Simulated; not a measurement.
# CdN2Br2Ba2H2Si2Pt2, a composed functional: a self-consistent calculation at fixed positions

Program: an electronic-structure code (development build), plane waves with its own PAW datasets. The cell is a stack of two films. It was generated, and needn't be a real material.

## Input

Lengths are in Å, energies in eV and positions fractional. Keys for the starting density, mixing and convergence are left out.

```yaml
crystal:
  lattice:
    - [4.265628, -0.004068, -0.023306]
    - [-0.005463, 5.736648, 0.005762]
    - [-0.076345, 0.014056, 14.028278]
  atoms:
    - { symbol: Cd, position: [0.282475, 0.971987, 0.241584] }
    - { symbol: "N", position: [0.374009, 0.202577, 0.123482] }
    - { symbol: "N", position: [0.352481, 0.682815, 0.339239] }
    - { symbol: Br, position: [0.810217, 0.209627, 0.343116] }
    - { symbol: Br, position: [0.891118, 0.71018, 0.108757] }
    - { symbol: Ba, position: [0.353255, 0.59046, 0.690647] }
    - { symbol: Ba, position: [0.873787, 0.668009, 0.922862] }
    - { symbol: H, position: [0.891945, 0.452732, 0.619973] }
    - { symbol: H, position: [0.399659, 0.469505, 0.853198] }
    - { symbol: Si, position: [0.396253, 0.033672, 0.533582] }
    - { symbol: Si, position: [0.901078, 0.066622, 0.770045] }
    - { symbol: Pt, position: [0.939727, 0.168066, 0.604285] }
    - { symbol: Pt, position: [0.345264, 0.153346, 0.869894] }
kpoints:
  mp_grid: { grid: [4, 3, 2], shift: [0.5, 0.5, 0.5] }
magnetization:
  spin_polarized: false
scf:
  occupations: { method: cold, width: 0.0165 }
  lower_state_search: "off"
hamiltonian:
  pseudopotentials: { kind: paw }
  xc: { exchange: r2scan, correlation: pbe }
basis:
  ecutwfc: 500
```

## Result

- Free energy: -52920.6777 eV per cell, -4070.8214 eV per atom (its zero depends on the PAW datasets)
- Energy extrapolated to zero smearing: -52920.6771 eV per cell
- Valence electrons: 110
- k-points at the start of the run: 12
- Spin: not polarised

Electrons near each atom are the smooth valence density's integral over a sphere (radii in Å: Cd 1.40, N 1.02, Br 1.40, Ba 1.40, H 0.66, Si 1.40, Pt 1.40). The spheres may overlap, only waves up to 11 Å⁻¹ are summed, and the values aren't ionic charges.

| Atom | Electrons |
|---|---|
| Cd 1 | 18.72 |
| N 2 | 4.25 |
| N 3 | 4.22 |
| Br 4 | 5.97 |
| Br 5 | 6.17 |
| Ba 6 | 7.39 |
| Ba 7 | 7.47 |
| H 8 | 0.72 |
| H 9 | 0.69 |
| Si 10 | 2.97 |
| Si 11 | 3.29 |
| Pt 12 | 17.13 |
| Pt 13 | 16.88 |

Long-wave Fourier components of the smooth valence density, as its integral over the cell times exp(-iG·r), in electrons:

| h k l | d, Å | Re | Im |
|---|---|---|---|
| 0 0 1 | 14.028 | 3.10 | 5.42 |
| 0 0 2 | 7.014 | -19.9 | -1.55 |
| 0 1 0 | 5.737 | 27.4 | -15.7 |
| 0 1 1 | 5.314 | 13.2 | -2.58 |
| 0 1 -1 | 5.306 | -16.8 | 18.7 |
| 0 0 3 | 4.676 | -1.26 | 33.3 |
| 0 1 2 | 4.445 | -13.5 | -3.43 |
| 0 1 -2 | 4.436 | -11.7 | -2.74 |
| 1 0 0 | 4.265 | 2.34 | -21.7 |
| 1 0 -1 | 4.093 | -0.70 | -13.2 |
| 1 0 1 | 4.069 | -17.6 | -1.71 |
| 1 0 -2 | 3.662 | 1.70 | 35.0 |
| 0 1 3 | 3.628 | -0.05 | 29.9 |
| 1 0 2 | 3.627 | 17.1 | 4.88 |

This state isn't known to be the ground state.
